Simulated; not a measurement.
# AgCoS2, PBE0: a self-consistent calculation at fixed positions

Program: an electronic-structure code (development build), plane waves with its own PAW datasets. The cell is a known structure type with other elements put in, at an estimated volume. It was generated, and needn't be a real material.

## Input

Lengths are in Å, energies in eV and positions fractional. Keys for the starting density, mixing and convergence are left out.

```yaml
crystal:
  lattice:
    - [3.43475063, 0.0, 0.0]
    - [-1.71737581, 2.97458309, 0.0]
    - [0.0, 0.0, 6.71248482]
  atoms:
    - { symbol: Ag, position: [0.3333, 0.6667, 0.545], spin: 0.0 }
    - { symbol: Co, position: [0.0, 0.0, 0.0], spin: 3.0 }
    - { symbol: S, position: [0.3333, 0.6667, 0.186], spin: 0.0 }
    - { symbol: S, position: [0.6667, 0.3333, 0.814], spin: 0.0 }
kpoints:
  mp_grid: { grid: [4, 4, 2], shift: [0, 0, 0] }
magnetization:
  spin_polarized: true
scf:
  occupations: { method: fermi_dirac }
hamiltonian:
  pseudopotentials: { kind: paw }
  xc: pbe0
basis:
  ecutwfc: 420
```

## Result

The hybrid ran on the mesh above. Its free energy and density were then corrected to a 6×6×3 mesh, by adding the change that a PBE run showed between the two meshes.

- Free energy: -14524.2040 eV per cell, -3631.0510 eV per atom (its zero depends on the PAW datasets)
- Valence electrons: 48
- k-points at the start of the run: 14
- Spin: collinear, with every site's spin moment under 0.01 μB

Electrons near each atom are the smooth valence density's integral over a sphere (radii in Å: Ag 1.40, Co 1.39, S 1.32). The spheres may overlap, only waves up to 11 Å⁻¹ are summed, and the values aren't ionic charges.

| Atom | Electrons |
|---|---|
| Ag 1 | 18.05 |
| Co 2 | 16.83 |
| S 3 | 5.41 |
| S 4 | 5.46 |

Long-wave Fourier components of the smooth valence density, as its integral over the cell times exp(-iG·r), in electrons:

| h k l | d, Å | Re | Im |
|---|---|---|---|
| 0 0 1 | 6.713 | 3.20 | 4.80 |
| 0 0 2 | 3.356 | 20.4 | -7.28 |
| 1 0 0 | 2.975 | 3.64 | -10.9 |
| 0 1 0 | 2.975 | 3.64 | 10.9 |
| 1 -1 0 | 2.975 | 3.63 | 10.9 |
| 1 0 1 | 2.720 | 16.1 | 8.12 |
| 1 0 -1 | 2.720 | 17.3 | 11.4 |
| 0 1 1 | 2.720 | 17.3 | -11.4 |
| 0 1 -1 | 2.720 | 16.1 | -8.12 |
| 1 -1 1 | 2.720 | 17.3 | -11.4 |
| 1 -1 -1 | 2.720 | 16.1 | -8.11 |
| 0 0 3 | 2.237 | 1.65 | 7.24 |
| 1 0 2 | 2.226 | 1.13 | -4.50 |
| 1 0 -2 | 2.226 | 13.1 | -9.67 |

This state isn't known to be the ground state. A hybrid can settle in a wrong state on a partly filled d or f shell, so these values are doubtful.
